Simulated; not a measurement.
# H4Ba2N2, a composed functional: a self-consistent calculation at fixed positions

Program: an electronic-structure code (development build), plane waves with its own PAW datasets. The cell is a known structure type with other elements put in, then strained and with its atoms displaced. It was generated, and needn't be a real material.

## Input

Lengths are in Å, energies in eV and positions fractional. Keys for the starting density, mixing and convergence are left out.

```yaml
crystal:
  lattice:
    - [4.341727, 0.032258, -0.057076]
    - [0.02746, 4.080628, 0.085464]
    - [-0.672426, 0.131109, 6.176929]
  atoms:
    - { symbol: H, position: [0.323133, 0.026578, 0.87314] }
    - { symbol: H, position: [0.697288, 0.525034, 0.126744] }
    - { symbol: H, position: [0.716109, 0.952366, 0.11413] }
    - { symbol: H, position: [0.282696, 0.4548, 0.878202] }
    - { symbol: Ba, position: [0.233933, 0.255266, 0.290661] }
    - { symbol: Ba, position: [0.771936, 0.729821, 0.712426] }
    - { symbol: "N", position: [0.294391, 0.25051, 0.777532] }
    - { symbol: "N", position: [0.709995, 0.74887, 0.226058] }
kpoints:
  mp_grid: { grid: [4, 5, 3], shift: [0.5, 0.5, 0.5] }
magnetization:
  spin_polarized: false
scf:
  occupations: { method: cold, width: 0.0844 }
  lower_state_search: "off"
hamiltonian:
  pseudopotentials: { kind: paw }
  xc: { exchange: r2scan, correlation: pbesol }
basis:
  ecutwfc: 500
```

## Result

- Free energy: -12788.3914 eV per cell, -1598.5489 eV per atom (its zero depends on the PAW datasets)
- Energy extrapolated to zero smearing: -12788.3913 eV per cell
- Valence electrons: 34
- k-points at the start of the run: 30
- Spin: not polarised

Electrons near each atom are the smooth valence density's integral over a sphere (radii in Å: H 0.66, Ba 1.40, N 1.02). The spheres may overlap, only waves up to 11 Å⁻¹ are summed, and the values aren't ionic charges.

| Atom | Electrons |
|---|---|
| H 1 | 0.91 |
| H 2 | 0.84 |
| H 3 | 0.91 |
| H 4 | 0.91 |
| Ba 5 | 7.43 |
| Ba 6 | 7.44 |
| N 7 | 5.15 |
| N 8 | 5.10 |

Long-wave Fourier components of the smooth valence density, as its integral over the cell times exp(-iG·r), in electrons:

| h k l | d, Å | Re | Im |
|---|---|---|---|
| 0 0 1 | 6.163 | 0.30 | 0.05 |
| 1 0 0 | 4.309 | -1.77 | 0.04 |
| 0 1 0 | 4.077 | -0.92 | -0.05 |
| 1 0 -1 | 3.753 | -1.41 | 0.05 |
| 0 1 1 | 3.470 | -0.04 | -0.30 |
| 1 0 1 | 3.346 | -0.10 | 0.05 |
| 0 1 -1 | 3.335 | 0.03 | 0.28 |
| 0 0 2 | 3.082 | -13.1 | 0.27 |
| 1 1 0 | 2.990 | -14.1 | -0.07 |
| 1 -1 0 | 2.934 | 13.5 | -0.51 |
| 1 -1 -1 | 2.775 | -2.95 | 0.29 |
| 1 1 -1 | 2.748 | 2.11 | 0.24 |
| 1 0 -2 | 2.665 | -5.30 | 0.10 |
| 1 1 1 | 2.636 | -2.00 | 0.00 |

This state isn't known to be the ground state.
